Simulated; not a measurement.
# F12Cs4Cu2Ge, r2SCAN: a self-consistent calculation at fixed positions

Program: an electronic-structure code (development build), plane waves with its own PAW datasets. The cell is a crystal's, with a point defect. It was generated, and needn't be a real material.

## Input

Lengths are in Å, energies in eV and positions fractional. Keys for the starting density, mixing and convergence are left out.

```yaml
crystal:
  lattice:
    - [0.102052, 6.348769, 8.956949]
    - [3.074922, -3.080798, 4.448359]
    - [3.168174, 3.17845, -4.445246]
  atoms:
    - { symbol: F, position: [0.089059, 0.112402, 0.901917] }
    - { symbol: F, position: [0.581133, 0.646431, 0.392788] }
    - { symbol: F, position: [0.401927, 0.423388, 0.620361] }
    - { symbol: F, position: [0.903277, 0.879239, 0.125538] }
    - { symbol: F, position: [0.099685, 0.068071, 0.260496] }
    - { symbol: F, position: [0.59993, 0.62821, 0.810572] }
    - { symbol: F, position: [0.116663, 0.712203, 0.919873] }
    - { symbol: F, position: [0.588559, 0.204711, 0.41948] }
    - { symbol: F, position: [0.403046, 0.393073, 0.21182] }
    - { symbol: F, position: [0.914228, 0.910017, 0.745636] }
    - { symbol: F, position: [0.408255, 0.826882, 0.591012] }
    - { symbol: F, position: [0.896523, 0.276368, 0.085466] }
    - { symbol: Cs, position: [0.362687, 0.904242, 0.109994] }
    - { symbol: Cs, position: [0.88342, 0.359155, 0.564191] }
    - { symbol: Cs, position: [0.121647, 0.616664, 0.368906] }
    - { symbol: Cs, position: [0.622031, 0.130602, 0.846901] }
    - { symbol: Cu, position: [0.999745, 0.990238, 0.022164], spin: 1.0 }
    - { symbol: Cu, position: [0.502502, 0.532665, 0.517061], spin: -1.0 }
    - { symbol: Ge, position: [0.253948, 0.258224, 0.793138] }
kpoints:
  mp_grid: { grid: [2, 4, 4], shift: [0.0, 0.0, 0.0] }
magnetization:
  spin_polarized: true
scf:
  occupations: { method: gaussian, width: 0.0354 }
hamiltonian:
  pseudopotentials: { kind: paw }
  xc: r2scan
basis:
  ecutwfc: 500
```

## Result

- Free energy: -50028.8723 eV per cell, -2633.0985 eV per atom (its zero depends on the PAW datasets)
- Energy extrapolated to zero smearing: -50028.8723 eV per cell
- Valence electrons: 172
- k-points at the start of the run: 20
- Spin: collinear
- Total spin moment of the cell: about 0.0 μB

Electrons near each atom are the smooth valence density's integral over a sphere (radii in Å: F 0.96, Cs 1.40, Cu 1.40, Ge 1.40). The spheres may overlap, only waves up to 11 Å⁻¹ are summed, and the values aren't ionic charges. The spin moments are the program's own, from other spheres that don't overlap.

| Atom | Electrons | Spin moment, μB |
|---|---|---|
| F 1 | 6.71 | 0.05 |
| F 2 | 6.74 | -0.16 |
| F 3 | 6.73 | -0.06 |
| F 4 | 6.72 | 0.18 |
| F 5 | 7.00 | 0.04 |
| F 6 | 6.75 | -0.17 |
| F 7 | 6.78 | 0.04 |
| F 8 | 6.73 | -0.15 |
| F 9 | 6.72 | -0.04 |
| F 10 | 6.87 | 0.10 |
| F 11 | 6.80 | -0.06 |
| F 12 | 6.79 | 0.16 |
| Cs 13 | 6.70 | 0.00 |
| Cs 14 | 6.69 | 0.00 |
| Cs 15 | 6.69 | 0.00 |
| Cs 16 | 6.70 | 0.00 |
| Cu 17 | 22.89 | 1.03 |
| Cu 18 | 21.02 | -1.13 |
| Ge 19 | 12.02 | 0.04 |

Long-wave Fourier components of the smooth valence density, as its integral over the cell times exp(-iG·r), in electrons:

| h k l | d, Å | Re | Im |
|---|---|---|---|
| 1 0 0 | 10.344 | -0.54 | -14.7 |
| 0 0 1 | 5.390 | 5.17 | 9.28 |
| 1 1 -1 | 5.360 | 1.00 | 15.8 |
| 0 1 0 | 5.272 | 4.59 | -5.54 |
| 2 0 0 | 5.172 | 50.3 | 0.20 |
| 0 1 -1 | 5.124 | 44.8 | -0.67 |
| 1 1 0 | 5.116 | 45.4 | -2.46 |
| 1 0 -1 | 5.113 | 49.0 | 2.50 |
| 1 0 1 | 4.505 | 55.1 | -11.8 |
| 2 1 -1 | 4.463 | 51.4 | 4.23 |
| 1 -1 0 | 4.367 | 52.3 | 4.01 |
| 2 1 0 | 4.113 | 7.15 | 14.9 |
| 1 -1 1 | 4.080 | 4.25 | 3.22 |
| 2 0 -1 | 4.056 | -7.05 | 9.68 |

This state isn't known to be the ground state.
